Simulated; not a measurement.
# In6Au4Rb, PBE: a self-consistent calculation at fixed positions

Program: an electronic-structure code (development build), plane waves with its own PAW datasets. The cell is a crystal's, with a point defect. It was generated, and needn't be a real material.

## Input

Lengths are in Å, energies in eV and positions fractional. Keys for the starting density, mixing and convergence are left out.

```yaml
crystal:
  lattice:
    - [8.109714, -0.073574, -0.054977]
    - [-4.118574, 7.063622, -0.153436]
    - [-0.030526, -0.115998, 4.508041]
  atoms:
    - { symbol: In, position: [0.329782, 0.662843, 0.987201] }
    - { symbol: Au, position: [0.798938, 0.205536, 0.501611] }
    - { symbol: Au, position: [0.404073, 0.20369, 0.497745] }
    - { symbol: Au, position: [0.785729, 0.577426, 0.512957] }
    - { symbol: In, position: [0.192411, 0.797006, 0.494974] }
    - { symbol: In, position: [0.597766, 0.794786, 0.505406] }
    - { symbol: Au, position: [0.197794, 0.391782, 0.493355] }
    - { symbol: In, position: [0.531776, 0.467125, 0.004237] }
    - { symbol: In, position: [0.932981, 0.467261, 0.003626] }
    - { symbol: In, position: [0.529482, 0.065961, 0.995775] }
    - { symbol: Rb, position: [0.003521, 0.998882, 0.003125] }
kpoints:
  mp_grid: { grid: [3, 3, 4], shift: [0.5, 0.0, 0.0] }
magnetization:
  spin_polarized: false
scf:
  occupations: { method: fermi_dirac }
  lower_state_search: "off"
hamiltonian:
  pseudopotentials: { kind: paw }
  xc: pbe
basis:
  ecutwfc: 420
```

## Result

- Free energy: -89452.9483 eV per cell, -8132.0862 eV per atom (its zero depends on the PAW datasets)
- Energy extrapolated to zero smearing: -89452.8849 eV per cell
- Valence electrons: 163
- k-points at the start of the run: 19
- Spin: not polarised

Electrons near each atom are the smooth valence density's integral over a sphere (radii in Å: In 1.40, Au 1.40, Rb 1.40). The spheres may overlap, only waves up to 11 Å⁻¹ are summed, and the values aren't ionic charges.

| Atom | Electrons |
|---|---|
| In 1 | 11.68 |
| Au 2 | 17.83 |
| Au 3 | 17.84 |
| Au 4 | 17.86 |
| In 5 | 11.49 |
| In 6 | 11.48 |
| Au 7 | 17.81 |
| In 8 | 11.47 |
| In 9 | 11.47 |
| In 10 | 11.47 |
| Rb 11 | 7.49 |

Long-wave Fourier components of the smooth valence density, as its integral over the cell times exp(-iG·r), in electrons:

| h k l | d, Å | Re | Im |
|---|---|---|---|
| 1 -1 0 | 7.079 | -14.1 | -3.33 |
| 0 1 0 | 7.019 | -22.9 | -13.3 |
| 1 0 0 | 6.965 | -15.0 | 1.83 |
| 0 0 1 | 4.503 | -34.8 | 1.02 |
| 1 -2 0 | 4.086 | -7.90 | -1.51 |
| 2 -1 0 | 4.054 | -0.23 | -0.51 |
| 1 1 0 | 4.020 | -7.41 | 0.36 |
| 0 1 -1 | 3.882 | 3.02 | 12.7 |
| 1 0 -1 | 3.849 | -2.99 | -2.69 |
| 1 -1 1 | 3.823 | -5.16 | 2.53 |
| 1 -1 -1 | 3.776 | -5.53 | 3.45 |
| 1 0 1 | 3.718 | -6.19 | -4.05 |
| 0 1 1 | 3.704 | -0.22 | 11.6 |
| 2 -2 0 | 3.539 | -9.85 | -11.1 |

This state isn't known to be the ground state.
